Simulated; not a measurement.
# ThBa2Cu2S5, r2SCAN with spin-orbit coupling: a self-consistent calculation at fixed positions

Program: an electronic-structure code (development build), plane waves with its own PAW datasets. The cell matches entry 1562707 of the Crystallography Open Database, at 1.035 times its volume per atom.

## Input

Lengths are in Å, energies in eV and positions fractional. Keys for the starting density, mixing and convergence are left out.

```yaml
crystal:
  lattice:
    - [0.0, 4.162835, 0.0]
    - [6.858123, -2.081417, 0.0]
    - [-2.726672, 2.081417, -8.511788]
  atoms:
    - { symbol: Th, position: [0.0, 0.0, 0.0] }
    - { symbol: Ba, position: [0.17549, 0.65858, 0.3076] }
    - { symbol: Ba, position: [0.82451, 0.34142, 0.6924] }
    - { symbol: Cu, position: [0.55513, 0.81054, 0.70028] }
    - { symbol: Cu, position: [0.44487, 0.18946, 0.29972] }
    - { symbol: S, position: [0.14893, 0.9839, 0.68604] }
    - { symbol: S, position: [0.85107, 0.0161, 0.31396] }
    - { symbol: S, position: [0.38445, 0.70392, 0.93502] }
    - { symbol: S, position: [0.61555, 0.29608, 0.06498] }
    - { symbol: S, position: [0.5, 0.5, 0.5] }
kpoints:
  mp_grid: { grid: [5, 3, 2], shift: [0.0, 0.5, 0.5] }
magnetization:
  noncollinear: true
  spin_orbit: true
scf:
  occupations: { method: fermi_dirac, width: 0.023 }
hamiltonian:
  pseudopotentials: { kind: paw_fr }
  xc: r2scan
basis:
  ecutwfc: 500
```

## Result

- Free energy: -42920.2409 eV per cell, -4292.0241 eV per atom (its zero depends on the PAW datasets)
- Energy extrapolated to zero smearing: -42920.2409 eV per cell
- Valence electrons: 100
- k-points at the start of the run: 15
- Spin: spinor wavefunctions, with every site's spin moment under 0.01 μB

Electrons near each atom are the smooth valence density's integral over a sphere (radii in Å: Th 1.40, Ba 1.40, Cu 1.40, S 1.32). The spheres may overlap, only waves up to 11 Å⁻¹ are summed, and the values aren't ionic charges.

| Atom | Electrons |
|---|---|
| Th 1 | 8.48 |
| Ba 2 | 7.34 |
| Ba 3 | 7.34 |
| Cu 4 | 18.59 |
| Cu 5 | 18.59 |
| S 6 | 5.43 |
| S 7 | 5.43 |
| S 8 | 5.42 |
| S 9 | 5.42 |
| S 10 | 5.49 |

Long-wave Fourier components of the smooth valence density, as the integral over the cell of the density times exp(-iG·r), in electrons:

| h k l | d, Å | Re | Im |
|---|---|---|---|
| 0 0 1 | 8.512 | -6.89 | 0.00 |
| 0 1 0 | 6.531 | 16.2 | 0.00 |
| 0 1 -1 | 6.170 | 30.6 | 0.00 |
| 0 1 1 | 4.554 | -20.1 | 0.00 |
| 0 0 2 | 4.256 | -24.4 | 0.00 |
| 0 1 -2 | 4.199 | -17.1 | 0.00 |
| 1 0 0 | 3.944 | -24.9 | 0.00 |
| 1 -1 1 | 3.944 | -24.9 | 0.00 |
| 1 0 1 | 3.786 | -0.79 | 0.00 |
| 1 -1 0 | 3.786 | -0.79 | 0.00 |
| 0 2 -1 | 3.417 | 29.2 | 0.00 |
| 1 0 -1 | 3.402 | 19.9 | 0.00 |
| 1 -1 2 | 3.402 | 19.9 | 0.00 |
| 0 2 0 | 3.266 | -16.6 | 0.00 |

This state isn't known to be the ground state.
